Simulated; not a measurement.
# Br8Pa2, PBE: a self-consistent calculation at fixed positions

Program: an electronic-structure code (development build), plane waves with its own PAW datasets. The cell is a known structure type with other elements put in, at an estimated volume. It was generated, and needn't be a real material.

## Input

Lengths are in Å, energies in eV and positions fractional. Keys for the starting density, mixing and convergence are left out.

```yaml
crystal:
  lattice:
    - [-4.39039, 4.39039, 3.920796]
    - [4.39039, -4.39039, 3.920796]
    - [4.39039, 4.39039, -3.920796]
  atoms:
    - { symbol: Br, position: [0.352, 0.795, 0.557] }
    - { symbol: Br, position: [0.795, 0.738, 0.443] }
    - { symbol: Br, position: [0.738, 0.795, 0.943] }
    - { symbol: Br, position: [0.795, 0.352, 0.057] }
    - { symbol: Br, position: [0.648, 0.205, 0.443] }
    - { symbol: Br, position: [0.205, 0.648, 0.943] }
    - { symbol: Br, position: [0.262, 0.205, 0.057] }
    - { symbol: Br, position: [0.205, 0.262, 0.557] }
    - { symbol: Pa, position: [0.125, 0.875, 0.25] }
    - { symbol: Pa, position: [0.875, 0.125, 0.75] }
kpoints:
  mp_grid: { grid: [3, 3, 3], shift: [0.5, 0.5, 0.5] }
magnetization:
  spin_polarized: false
scf:
  occupations: { method: methfessel_paxton, width: 0.0369 }
  lower_state_search: "off"
hamiltonian:
  pseudopotentials: { kind: paw }
  xc: pbe
basis:
  ecutwfc: 420
```

## Result

- Free energy: -49574.7856 eV per cell, -4957.4786 eV per atom (its zero depends on the PAW datasets)
- Energy extrapolated to zero smearing: -49574.7847 eV per cell
- Valence electrons: 82
- k-points at the start of the run: 6
- Spin: not polarised

Electrons near each atom are the smooth valence density's integral over a sphere (radii in Å: Br 1.40, Pa 1.40). The spheres may overlap, only waves up to 11 Å⁻¹ are summed, and the values aren't ionic charges.

| Atom | Electrons |
|---|---|
| Br 1 | 6.14 |
| Br 2 | 6.14 |
| Br 3 | 6.14 |
| Br 4 | 6.14 |
| Br 5 | 6.14 |
| Br 6 | 6.14 |
| Br 7 | 6.14 |
| Br 8 | 6.14 |
| Pa 9 | 9.67 |
| Pa 10 | 9.67 |

Long-wave Fourier components of the smooth valence density, as its integral over the cell times exp(-iG·r), in electrons:

| h k l | d, Å | Re | Im |
|---|---|---|---|
| 0 1 0 | 5.849 | 12.1 | 0.00 |
| 0 1 -1 | 5.849 | -12.1 | 0.00 |
| 1 0 0 | 5.849 | 12.1 | 0.00 |
| 1 0 -1 | 5.849 | 12.1 | 0.00 |
| 1 -1 1 | 4.390 | -19.6 | 0.00 |
| 1 -1 -1 | 4.390 | 19.6 | 0.00 |
| 0 1 1 | 3.511 | 0.42 | 0.00 |
| 0 1 -2 | 3.511 | -0.42 | 0.00 |
| 1 0 1 | 3.511 | -0.42 | 0.00 |
| 1 0 -2 | 3.511 | -0.42 | 0.00 |
| 1 -2 0 | 3.511 | -0.42 | 0.00 |
| 1 -2 1 | 3.511 | -0.42 | 0.00 |
| 2 -1 0 | 3.511 | -0.42 | 0.00 |
| 2 -1 -1 | 3.511 | 0.42 | 0.00 |

This state isn't known to be the ground state.
